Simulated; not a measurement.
# Li6Ge2, a composed functional: a self-consistent calculation at fixed positions

Program: an electronic-structure code (development build), plane waves with its own PAW datasets. The cell is a known structure type with other elements put in, at an estimated volume. It was generated, and needn't be a real material.

## Input

Lengths are in Å, energies in eV and positions fractional. Keys for the starting density, mixing and convergence are left out.

```yaml
crystal:
  lattice:
    - [4.680795, 0.0, 0.0]
    - [0.0, 4.680795, 0.0]
    - [0.0, 0.0, 4.680795]
  atoms:
    - { symbol: Li, position: [0.25, 0.0, 0.5] }
    - { symbol: Li, position: [0.5, 0.75, 0.0] }
    - { symbol: Li, position: [0.75, 0.0, 0.5] }
    - { symbol: Li, position: [0.5, 0.25, 0.0] }
    - { symbol: Li, position: [0.0, 0.5, 0.75] }
    - { symbol: Li, position: [0.0, 0.5, 0.25] }
    - { symbol: Ge, position: [0.0, 0.0, 0.0] }
    - { symbol: Ge, position: [0.5, 0.5, 0.5] }
kpoints:
  mp_grid: { grid: [2, 2, 2], shift: [0, 0, 0] }
magnetization:
  spin_polarized: false
scf:
  occupations: { method: fermi_dirac }
hamiltonian:
  pseudopotentials: { kind: paw }
  xc:
    exchange: pbe
    correlation: pbe
    exx: { coeff: 0.241, omega: 0.162 }
basis:
  ecutwfc: 420
```

## Result

The hybrid ran on the mesh above. Its free energy and density were then corrected to a 4×4×4 mesh, by adding the change that a PBE run showed between the two meshes.

- Free energy: -9821.8605 eV per cell, -1227.7326 eV per atom (its zero depends on the PAW datasets)
- Valence electrons: 46
- k-points at the start of the run: 4
- Spin: not polarised

Electrons near each atom are the smooth valence density's integral over a sphere (radii in Å: Li 1.40, Ge 1.40). The spheres may overlap, only waves up to 11 Å⁻¹ are summed, and the values aren't ionic charges.

| Atom | Electrons |
|---|---|
| Li 1 | 3.01 |
| Li 2 | 3.01 |
| Li 3 | 3.01 |
| Li 4 | 3.01 |
| Li 5 | 3.01 |
| Li 6 | 3.01 |
| Ge 7 | 13.00 |
| Ge 8 | 13.00 |

Long-wave Fourier components of the smooth valence density, as its integral over the cell times exp(-iG·r), in electrons:

| h k l | d, Å | Re | Im |
|---|---|---|---|
| 0 1 1 | 3.310 | 16.6 | 0.00 |
| 0 1 -1 | 3.310 | 16.6 | 0.00 |
| 1 0 1 | 3.310 | 16.6 | 0.00 |
| 1 0 -1 | 3.310 | 16.6 | 0.00 |
| 1 1 0 | 3.310 | 16.6 | 0.00 |
| 1 -1 0 | 3.310 | 16.6 | 0.00 |
| 0 0 2 | 2.340 | 19.4 | 0.00 |
| 0 2 0 | 2.340 | 19.4 | 0.00 |
| 2 0 0 | 2.340 | 19.4 | 0.00 |
| 0 1 2 | 2.093 | 6.14 | 0.00 |
| 0 1 -2 | 2.093 | 6.14 | 0.00 |
| 0 2 1 | 2.093 | -6.14 | 0.00 |
| 0 2 -1 | 2.093 | -6.14 | 0.00 |
| 1 0 2 | 2.093 | -6.14 | 0.00 |

This state isn't known to be the ground state.
